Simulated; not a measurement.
# Ta2O5, PBEsol: a self-consistent calculation at fixed positions

Program: an electronic-structure code (development build), plane waves with its own PAW datasets. The cell is strained, with displaced atoms. It was generated, and needn't be a real material.

## Input

Lengths are in Å, energies in eV and positions fractional. Keys for the starting density, mixing and convergence are left out.

```yaml
crystal:
  lattice:
    - [2.65207293, 2.39531201, 0.01430736]
    - [2.6495509, -2.39250763, 0.00543642]
    - [1.83394857, -0.00951601, -5.60623457]
  atoms:
    - { symbol: Ta, position: [0.18786764, 0.22957961, 0.73755315] }
    - { symbol: Ta, position: [0.76847916, 0.78201127, 0.26367757] }
    - { symbol: O, position: [0.36565079, 0.04395436, 0.07033614] }
    - { symbol: O, position: [0.98167267, 0.61349043, 0.92306498] }
    - { symbol: O, position: [0.73276686, 0.37377004, 0.69890377] }
    - { symbol: O, position: [0.56873377, 0.23576615, 0.32973871] }
    - { symbol: O, position: [0.20821893, 0.80494694, 0.50215436] }
kpoints:
  mp_grid: { grid: [5, 5, 3], shift: [0.0, 0.0, 0.5] }
magnetization:
  spin_polarized: false
scf:
  occupations: { method: gaussian, width: 0.0243 }
  lower_state_search: "off"
hamiltonian:
  pseudopotentials: { kind: paw }
  xc: pbesol
basis:
  ecutwfc: 420
```

## Result

- Free energy: -22418.3393 eV per cell, -3202.6199 eV per atom (its zero depends on the PAW datasets)
- Energy extrapolated to zero smearing: -22418.3393 eV per cell
- Valence electrons: 56
- k-points at the start of the run: 38
- Spin: not polarised

Electrons near each atom are the smooth valence density's integral over a sphere (radii in Å: Ta 1.40, O 0.95). The spheres may overlap, only waves up to 11 Å⁻¹ are summed, and the values aren't ionic charges.

| Atom | Electrons |
|---|---|
| Ta 1 | 12.18 |
| Ta 2 | 11.62 |
| O 3 | 5.70 |
| O 4 | 5.75 |
| O 5 | 5.99 |
| O 6 | 5.87 |
| O 7 | 5.73 |

Long-wave Fourier components of the smooth valence density, as its integral over the cell times exp(-iG·r), in electrons:

| h k l | d, Å | Re | Im |
|---|---|---|---|
| 0 0 1 | 5.613 | -1.62 | 0.73 |
| 1 0 0 | 3.477 | 1.59 | -0.42 |
| 0 1 0 | 3.469 | 2.05 | -1.98 |
| 0 1 1 | 3.282 | 10.8 | -7.19 |
| 1 0 1 | 3.278 | 11.0 | 8.00 |
| 0 0 2 | 2.807 | -8.00 | 1.20 |
| 1 0 -1 | 2.712 | -5.19 | -8.27 |
| 0 1 -1 | 2.704 | -8.58 | 7.17 |
| 1 1 1 | 2.622 | -2.97 | 1.58 |
| 1 1 0 | 2.522 | -7.51 | 0.07 |
| 0 1 2 | 2.454 | -0.55 | 5.61 |
| 1 0 2 | 2.448 | -2.06 | -7.49 |
| 1 -1 0 | 2.394 | -2.14 | -12.7 |
| 1 1 2 | 2.251 | -2.88 | -0.55 |

This state isn't known to be the ground state.
